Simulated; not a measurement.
# CmAs, r2SCAN: a self-consistent calculation at fixed positions

Program: an electronic-structure code (development build), plane waves with its own PAW datasets. The cell is a known structure type with other elements put in, at an estimated volume. It was generated, and needn't be a real material.

## Input

Lengths are in Å, energies in eV and positions fractional. Keys for the starting density, mixing and convergence are left out.

```yaml
crystal:
  lattice:
    - [0.0, 2.93297273, 2.93297273]
    - [2.93297273, 0.0, 2.93297273]
    - [2.93297273, 2.93297273, 0.0]
  atoms:
    - { symbol: Cm, position: [0.0, 0.0, 0.0], spin: 7.0 }
    - { symbol: As, position: [0.5, 0.5, 0.5] }
kpoints:
  mp_grid: { grid: [5, 5, 5], shift: [0.0, 0.0, 0.0] }
magnetization:
  spin_polarized: true
scf:
  occupations: { method: gaussian, width: 0.0172 }
hamiltonian:
  pseudopotentials: { kind: paw }
  xc: r2scan
basis:
  ecutwfc: 500
```

## Result

- Free energy: -21067.1729 eV per cell, -10533.5865 eV per atom (its zero depends on the PAW datasets)
- Energy extrapolated to zero smearing: -21067.1727 eV per cell
- Valence electrons: 33
- k-points at the start of the run: 10
- Spin: collinear
- Total spin moment of the cell: about 7.0 μB

Electrons near each atom are the smooth valence density's integral over a sphere (radii in Å: Cm 1.40, As 1.40). The spheres may overlap, only waves up to 11 Å⁻¹ are summed, and the values aren't ionic charges. The spin moments are the program's own, from other spheres that don't overlap.

| Atom | Electrons | Spin moment, μB |
|---|---|---|
| Cm 1 | 15.34 | 6.78 |
| As 2 | 14.35 | -0.11 |

Long-wave Fourier components of the smooth valence density, as its integral over the cell times exp(-iG·r), in electrons:

| h k l | d, Å | Re | Im |
|---|---|---|---|
| 0 0 1 | 3.387 | -0.28 | 0.00 |
| 0 1 0 | 3.387 | -0.28 | 0.00 |
| 1 0 0 | 3.387 | -0.28 | 0.00 |
| 1 1 1 | 3.387 | -0.28 | 0.00 |
| 0 1 1 | 2.933 | 19.3 | 0.00 |
| 1 0 1 | 2.933 | 19.3 | 0.00 |
| 1 1 0 | 2.933 | 19.3 | 0.00 |
| 0 1 -1 | 2.074 | 13.2 | 0.00 |
| 1 0 -1 | 2.074 | 13.2 | 0.00 |
| 1 1 2 | 2.074 | 13.2 | 0.00 |
| 1 2 1 | 2.074 | 13.2 | 0.00 |
| 1 -1 0 | 2.074 | 13.2 | 0.00 |
| 2 1 1 | 2.074 | 13.2 | 0.00 |
| 0 1 2 | 1.769 | -1.89 | 0.00 |

This state isn't known to be the ground state. An open f shell has many self-consistent states, and a run often ends in a higher one.
